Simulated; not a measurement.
# NiF6Pt, r2SCAN +U: a self-consistent calculation at fixed positions

Program: an electronic-structure code (development build), plane waves with its own PAW datasets. The cell is strained, with displaced atoms. It was generated, and needn't be a real material.

## Input

Lengths are in Å, energies in eV and positions fractional. Keys for the starting density, mixing and convergence are left out.

```yaml
crystal:
  lattice:
    - [4.842274, -0.17296, 0.03624]
    - [-2.570925, 4.132938, 0.053905]
    - [-2.437546, 1.512225, 4.532566]
  atoms:
    - { symbol: Ni, position: [0.501943, 0.491894, 0.489821] }
    - { symbol: F, position: [0.221489, 0.120225, 0.722226] }
    - { symbol: F, position: [0.870459, 0.357459, 0.747652] }
    - { symbol: F, position: [0.596492, 0.751402, 0.743252] }
    - { symbol: F, position: [0.809031, 0.903522, 0.239539] }
    - { symbol: F, position: [0.099202, 0.617818, 0.253482] }
    - { symbol: F, position: [0.397877, 0.233742, 0.284817] }
    - { symbol: Pt, position: [0.994963, 0.989915, 0.013245] }
kpoints:
  mp_grid: { grid: [5, 5, 4], shift: [0.0, 0.5, 0.5] }
magnetization:
  spin_polarized: true
scf:
  occupations: { method: cold, width: 0.0335 }
hamiltonian:
  pseudopotentials: { kind: paw }
  xc: r2scan
  hubbard:
    projectors: all-electron-ortho-atomic
    sites: [{ species: Ni, l: d, u_eff: 4.15 }]
basis:
  ecutwfc: 500
```

## Result

- Free energy: -23233.8101 eV per cell, -2904.2263 eV per atom (its zero depends on the PAW datasets)
- Energy extrapolated to zero smearing: -23233.8101 eV per cell
- Valence electrons: 78
- k-points at the start of the run: 50
- Spin: collinear
- Total spin moment of the cell: about 2.0 μB

Electrons near each atom are the smooth valence density's integral over a sphere (radii in Å: Ni 1.38, F 0.96, Pt 1.40). The spheres may overlap, only waves up to 11 Å⁻¹ are summed, and the values aren't ionic charges. The spin moments are the program's own, from other spheres that don't overlap.

| Atom | Electrons | Spin moment, μB |
|---|---|---|
| Ni 1 | 18.30 | 1.68 |
| F 2 | 6.84 | 0.03 |
| F 3 | 6.84 | 0.02 |
| F 4 | 6.76 | 0.02 |
| F 5 | 7.18 | 0.02 |
| F 6 | 6.84 | 0.02 |
| F 7 | 6.83 | 0.03 |
| Pt 8 | 18.91 | 0.02 |

Eigenvalues of the Hubbard occupation matrices (spin up; spin down):

- Ni 1 3d: 0.98 0.99 1.00 1.00 1.00; 0.09 0.11 0.99 1.00 1.00

Long-wave Fourier components of the smooth valence density, as its integral over the cell times exp(-iG·r), in electrons:

| h k l | d, Å | Re | Im |
|---|---|---|---|
| 0 0 1 | 4.524 | -4.18 | -1.94 |
| 1 -1 -1 | 4.092 | 1.52 | 4.18 |
| 1 0 0 | 3.887 | 0.50 | 0.89 |
| 0 1 0 | 3.832 | -0.29 | -1.33 |
| 1 -1 0 | 3.618 | 30.7 | -1.95 |
| 0 1 1 | 3.525 | 29.9 | 2.89 |
| 1 0 -1 | 3.411 | 29.9 | 4.23 |
| 1 -1 -2 | 2.666 | 17.1 | -0.01 |
| 1 0 1 | 2.634 | 19.9 | 0.14 |
| 0 1 -1 | 2.553 | 17.3 | 3.17 |
| 1 -2 -1 | 2.428 | 7.07 | -1.88 |
| 2 -1 -1 | 2.416 | 4.10 | 0.29 |
| 0 1 2 | 2.291 | -3.21 | -4.00 |
| 1 -1 1 | 2.289 | -7.75 | 0.47 |

This state isn't known to be the ground state.
